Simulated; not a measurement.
# Bi2PrBrO4, PBE: a self-consistent calculation at fixed positions

Program: an electronic-structure code (development build), plane waves with its own PAW datasets. The cell matches entry 1526509 of the Crystallography Open Database, at 1.018 times its volume per atom.

## Input

Lengths are in Å, energies in eV and positions fractional. Keys for the starting density, mixing and convergence are left out.

```yaml
crystal:
  lattice:
    - [3.960368, 0.0, 0.0]
    - [0.0, 3.960368, 0.0]
    - [0.0, 0.0, 9.284611]
  atoms:
    - { symbol: Bi, position: [0.5, 0.5, 0.7234] }
    - { symbol: Bi, position: [0.5, 0.5, 0.2766] }
    - { symbol: Pr, position: [0.0, 0.0, 0.0] }
    - { symbol: Br, position: [0.0, 0.0, 0.5] }
    - { symbol: O, position: [0.5, 0.0, 0.84] }
    - { symbol: O, position: [0.0, 0.5, 0.84] }
    - { symbol: O, position: [0.5, 0.0, 0.16] }
    - { symbol: O, position: [0.0, 0.5, 0.16] }
kpoints:
  mp_grid: { grid: [5, 5, 2], shift: [0.5, 0.5, 0.5] }
magnetization:
  spin_polarized: false
scf:
  occupations: { method: fermi_dirac }
  lower_state_search: "off"
hamiltonian:
  pseudopotentials: { kind: paw }
  xc: pbe
basis:
  ecutwfc: 420
```

## Result

- Free energy: -36785.4873 eV per cell, -4598.1859 eV per atom (its zero depends on the PAW datasets)
- Energy extrapolated to zero smearing: -36785.2436 eV per cell
- Valence electrons: 74
- k-points at the start of the run: 6
- Spin: not polarised

Electrons near each atom are the smooth valence density's integral over a sphere (radii in Å: Bi 1.40, Pr 1.40, Br 1.40, O 0.95). The spheres may overlap, only waves up to 11 Å⁻¹ are summed, and the values aren't ionic charges.

| Atom | Electrons |
|---|---|
| Bi 1 | 12.70 |
| Bi 2 | 12.70 |
| Pr 3 | 10.38 |
| Br 4 | 6.06 |
| O 5 | 5.67 |
| O 6 | 5.67 |
| O 7 | 5.67 |
| O 8 | 5.67 |

Long-wave Fourier components of the smooth valence density, as its integral over the cell times exp(-iG·r), in electrons:

| h k l | d, Å | Re | Im |
|---|---|---|---|
| 0 0 1 | 9.285 | 13.2 | 0.00 |
| 0 0 2 | 4.642 | -16.2 | 0.00 |
| 0 1 0 | 3.960 | -7.79 | 0.00 |
| 1 0 0 | 3.960 | -7.79 | 0.00 |
| 0 1 1 | 3.643 | 6.45 | 0.00 |
| 0 1 -1 | 3.643 | 6.45 | 0.00 |
| 1 0 1 | 3.643 | 6.45 | 0.00 |
| 1 0 -1 | 3.643 | 6.45 | 0.00 |
| 0 0 3 | 3.095 | -7.73 | 0.00 |
| 0 1 2 | 3.013 | 23.4 | 0.00 |
| 0 1 -2 | 3.013 | 23.4 | 0.00 |
| 1 0 2 | 3.013 | 23.4 | 0.00 |
| 1 0 -2 | 3.013 | 23.4 | 0.00 |
| 1 1 0 | 2.800 | 4.84 | 0.00 |

This state isn't known to be the ground state.
